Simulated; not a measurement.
# Cr2Ho2S4O2, a composed functional: a self-consistent calculation at fixed positions

Program: an electronic-structure code (development build), plane waves with its own PAW datasets. The cell is a known structure type with other elements put in, at an estimated volume. It was generated, and needn't be a real material.

## Input

Lengths are in Å, energies in eV and positions fractional. Keys for the starting density, mixing and convergence are left out.

```yaml
crystal:
  lattice:
    - [0.0, 0.0, 3.674482]
    - [0.009635, -7.889756, 0.0]
    - [5.714648, 0.0, 1.837241]
  atoms:
    - { symbol: Cr, position: [0.5, 0.5, 0.0] }
    - { symbol: Cr, position: [0.0, 0.0, 0.0] }
    - { symbol: Ho, position: [0.26555, 0.79203, 0.4689] }
    - { symbol: Ho, position: [0.73445, 0.20797, 0.5311] }
    - { symbol: S, position: [0.5426, 0.8019, 0.9148] }
    - { symbol: S, position: [0.4574, 0.1981, 0.0852] }
    - { symbol: O, position: [0.8348, 0.9404, 0.3304] }
    - { symbol: O, position: [0.1652, 0.0596, 0.6696] }
    - { symbol: S, position: [0.865, 0.5299, 0.27] }
    - { symbol: S, position: [0.135, 0.4701, 0.73] }
kpoints:
  mp_grid: { grid: [5, 3, 3], shift: [0.0, 0.5, 0.5] }
magnetization:
  spin_polarized: false
scf:
  occupations: { method: fermi_dirac }
  lower_state_search: "off"
hamiltonian:
  pseudopotentials: { kind: paw }
  xc: { exchange: rpbe, correlation: pbe }
basis:
  ecutwfc: 420
```

## Result

- Free energy: -34192.1690 eV per cell, -3419.2169 eV per atom (its zero depends on the PAW datasets)
- Energy extrapolated to zero smearing: -34191.3314 eV per cell
- Valence electrons: 106
- k-points at the start of the run: 23
- Spin: not polarised

Electrons near each atom are the smooth valence density's integral over a sphere (radii in Å: Cr 1.40, Ho 1.40, S 1.32, O 0.95). The spheres may overlap, only waves up to 11 Å⁻¹ are summed, and the values aren't ionic charges.

| Atom | Electrons |
|---|---|
| Cr 1 | 13.40 |
| Cr 2 | 13.64 |
| Ho 3 | 18.90 |
| Ho 4 | 18.90 |
| S 5 | 5.39 |
| S 6 | 5.39 |
| O 7 | 5.68 |
| O 8 | 5.68 |
| S 9 | 5.37 |
| S 10 | 5.37 |

Long-wave Fourier components of the smooth valence density, as its integral over the cell times exp(-iG·r), in electrons:

| h k l | d, Å | Re | Im |
|---|---|---|---|
| 0 1 0 | 7.890 | 13.7 | 0.00 |
| 0 0 1 | 5.715 | -9.29 | 0.00 |
| 0 1 1 | 4.631 | -2.86 | 0.00 |
| 0 1 -1 | 4.625 | -17.4 | 0.00 |
| 0 2 0 | 3.945 | 2.82 | 0.00 |
| 1 0 0 | 3.498 | 0.07 | 0.00 |
| 1 0 1 | 3.498 | 0.07 | 0.00 |
| 0 2 1 | 3.248 | 39.9 | 0.00 |
| 0 2 -1 | 3.245 | 31.2 | 0.00 |
| 1 1 1 | 3.198 | -4.48 | 0.00 |
| 1 -1 0 | 3.198 | -4.48 | 0.00 |
| 1 1 0 | 3.197 | 39.3 | 0.00 |
| 1 -1 1 | 3.197 | 39.3 | 0.00 |
| 0 0 2 | 2.857 | 35.4 | 0.00 |

This state isn't known to be the ground state.
